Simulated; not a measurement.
# GdPd2Al3, PBE: a self-consistent calculation at fixed positions

Program: an electronic-structure code (development build), plane waves with its own PAW datasets. The cell is strained, with displaced atoms. It was generated, and needn't be a real material.

## Input

Lengths are in Å, energies in eV and positions fractional. Keys for the starting density, mixing and convergence are left out.

```yaml
crystal:
  lattice:
    - [5.421626, 0.044071, 0.006827]
    - [-2.672647, 4.540307, 0.002278]
    - [0.00531, 0.005111, 4.124119]
  atoms:
    - { symbol: Gd, position: [0.976862, 0.030103, 0.00259] }
    - { symbol: Pd, position: [0.376396, 0.687395, 0.033338] }
    - { symbol: Pd, position: [0.661341, 0.290463, 0.028952] }
    - { symbol: Al, position: [0.468389, 0.970195, 0.462646] }
    - { symbol: Al, position: [0.52307, 0.531232, 0.518592] }
    - { symbol: Al, position: [0.969415, 0.490162, 0.486481] }
kpoints:
  mp_grid: { grid: [4, 4, 5], shift: [0.0, 0.5, 0.0] }
magnetization:
  spin_polarized: false
scf:
  occupations: { method: fermi_dirac }
  lower_state_search: "off"
hamiltonian:
  pseudopotentials: { kind: paw }
  xc: pbe
basis:
  ecutwfc: 420
```

## Result

- Free energy: -24886.6348 eV per cell, -4147.7725 eV per atom (its zero depends on the PAW datasets)
- Energy extrapolated to zero smearing: -24886.1969 eV per cell
- Valence electrons: 63
- k-points at the start of the run: 40
- Spin: not polarised

Electrons near each atom are the smooth valence density's integral over a sphere (radii in Å: Gd 1.40, Pd 1.40, Al 1.40). The spheres may overlap, only waves up to 11 Å⁻¹ are summed, and the values aren't ionic charges.

| Atom | Electrons |
|---|---|
| Gd 1 | 15.92 |
| Pd 2 | 17.69 |
| Pd 3 | 17.65 |
| Al 4 | 2.80 |
| Al 5 | 2.43 |
| Al 6 | 2.38 |

Long-wave Fourier components of the smooth valence density, as its integral over the cell times exp(-iG·r), in electrons:

| h k l | d, Å | Re | Im |
|---|---|---|---|
| 1 0 0 | 4.695 | -6.24 | 4.50 |
| 1 -1 0 | 4.627 | -4.17 | 7.46 |
| 0 1 0 | 4.562 | 2.72 | -2.74 |
| 0 0 1 | 4.124 | 37.1 | -6.05 |
| 1 0 1 | 3.104 | -3.18 | 6.08 |
| 1 0 -1 | 3.093 | -3.37 | 0.45 |
| 1 -1 1 | 3.080 | -0.90 | 8.46 |
| 1 -1 -1 | 3.077 | -2.50 | 3.35 |
| 0 1 1 | 3.063 | 3.89 | -1.62 |
| 0 1 -1 | 3.055 | 3.54 | -3.96 |
| 2 -1 0 | 2.711 | 28.4 | -2.07 |
| 1 1 0 | 2.671 | 28.8 | -1.69 |
| 1 -2 0 | 2.634 | 27.2 | -0.48 |
| 2 0 0 | 2.347 | 4.07 | 3.32 |

This state isn't known to be the ground state.
